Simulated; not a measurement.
# O3PbTi, a composed functional: a self-consistent calculation at fixed positions

Program: an electronic-structure code (development build), plane waves with its own PAW datasets. The cell matches entry 1521255 of the Crystallography Open Database, at 1.000 times its volume per atom.

## Input

Lengths are in Å, energies in eV and positions fractional. Keys for the starting density, mixing and convergence are left out.

```yaml
crystal:
  lattice:
    - [3.9039, 0.0, 0.0]
    - [0.0, 3.9039, 0.0]
    - [0.0, 0.0, 4.1348]
  atoms:
    - { symbol: O, position: [0.5, 0.0, 0.613] }
    - { symbol: O, position: [0.0, 0.5, 0.613] }
    - { symbol: O, position: [0.5, 0.5, 0.1339] }
    - { symbol: Pb, position: [0.0, 0.0, 0.0] }
    - { symbol: Ti, position: [0.5, 0.5, 0.5281] }
kpoints:
  mp_grid: { grid: [5, 5, 4], shift: [0.5, 0.5, 0.5] }
magnetization:
  spin_polarized: false
scf:
  occupations: { method: fermi_dirac, width: 0.1205 }
  lower_state_search: "off"
hamiltonian:
  pseudopotentials: { kind: paw }
  xc: { exchange: slater, correlation: vwn5 }
basis:
  ecutwfc: 420
```

## Result

- Free energy: -15723.9406 eV per cell, -3144.7881 eV per atom (its zero depends on the PAW datasets)
- Energy extrapolated to zero smearing: -15723.9406 eV per cell
- Valence electrons: 44
- k-points at the start of the run: 12
- Spin: not polarised

Electrons near each atom are the smooth valence density's integral over a sphere (radii in Å: O 0.95, Pb 1.40, Ti 1.40). The spheres may overlap, only waves up to 11 Å⁻¹ are summed, and the values aren't ionic charges.

| Atom | Electrons |
|---|---|
| O 1 | 5.67 |
| O 2 | 5.67 |
| O 3 | 5.77 |
| Pb 4 | 11.84 |
| Ti 5 | 12.57 |

Long-wave Fourier components of the smooth valence density, as its integral over the cell times exp(-iG·r), in electrons:

| h k l | d, Å | Re | Im |
|---|---|---|---|
| 0 0 1 | 4.135 | -3.51 | 4.42 |
| 0 1 0 | 3.904 | -4.34 | 0.00 |
| 1 0 0 | 3.904 | -4.34 | 0.00 |
| 0 1 1 | 2.839 | 10.9 | 2.00 |
| 0 1 -1 | 2.839 | 10.9 | -2.00 |
| 1 0 1 | 2.839 | 10.9 | 2.00 |
| 1 0 -1 | 2.839 | 10.9 | -2.00 |
| 1 1 0 | 2.760 | 9.29 | 0.00 |
| 1 -1 0 | 2.760 | 9.29 | 0.00 |
| 1 1 1 | 2.296 | 7.60 | -6.41 |
| 1 1 -1 | 2.296 | 7.60 | 6.41 |
| 1 -1 1 | 2.296 | 7.60 | -6.41 |
| 1 -1 -1 | 2.296 | 7.60 | 6.41 |
| 0 0 2 | 2.067 | 9.73 | -11.1 |

This state isn't known to be the ground state.
